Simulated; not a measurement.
# PtTi, r2SCAN: a self-consistent calculation at fixed positions

Program: an electronic-structure code (development build), plane waves with its own PAW datasets. The cell is a known structure type with other elements put in, at an estimated volume. It was generated, and needn't be a real material.

## Input

Lengths are in Å, energies in eV and positions fractional. Keys for the starting density, mixing and convergence are left out.

```yaml
crystal:
  lattice:
    - [3.184966, 0.0, 0.0]
    - [0.0, 3.184966, 0.0]
    - [0.0, 0.0, 3.184966]
  atoms:
    - { symbol: Pt, position: [0.0, 0.0, 0.0] }
    - { symbol: Ti, position: [0.5, 0.5, 0.5] }
kpoints:
  mp_grid: { grid: [6, 6, 6], shift: [0.5, 0.5, 0.5] }
magnetization:
  spin_polarized: false
scf:
  occupations: { method: methfessel_paxton, width: 0.1845 }
  lower_state_search: "off"
hamiltonian:
  pseudopotentials: { kind: paw }
  xc: r2scan
basis:
  ecutwfc: 500
```

## Result

- Free energy: -15042.8272 eV per cell, -7521.4136 eV per atom (its zero depends on the PAW datasets)
- Energy extrapolated to zero smearing: -15042.8292 eV per cell
- Valence electrons: 30
- k-points at the start of the run: 10
- Spin: not polarised

Electrons near each atom are the smooth valence density's integral over a sphere (radii in Å: Pt 1.40, Ti 1.40). The spheres may overlap, only waves up to 11 Å⁻¹ are summed, and the values aren't ionic charges.

| Atom | Electrons |
|---|---|
| Pt 1 | 17.13 |
| Ti 2 | 10.87 |

Long-wave Fourier components of the smooth valence density, as its integral over the cell times exp(-iG·r), in electrons:

| h k l | d, Å | Re | Im |
|---|---|---|---|
| 0 0 1 | 3.185 | 3.92 | 0.00 |
| 0 1 0 | 3.185 | 3.92 | 0.00 |
| 1 0 0 | 3.185 | 3.92 | 0.00 |
| 0 1 1 | 2.252 | 13.2 | 0.00 |
| 0 1 -1 | 2.252 | 13.2 | 0.00 |
| 1 0 1 | 2.252 | 13.2 | 0.00 |
| 1 0 -1 | 2.252 | 13.2 | 0.00 |
| 1 1 0 | 2.252 | 13.2 | 0.00 |
| 1 -1 0 | 2.252 | 13.2 | 0.00 |
| 1 1 1 | 1.839 | 1.08 | 0.00 |
| 1 1 -1 | 1.839 | 1.08 | 0.00 |
| 1 -1 1 | 1.839 | 1.08 | 0.00 |
| 1 -1 -1 | 1.839 | 1.08 | 0.00 |
| 0 0 2 | 1.593 | 7.27 | 0.00 |

This state isn't known to be the ground state.
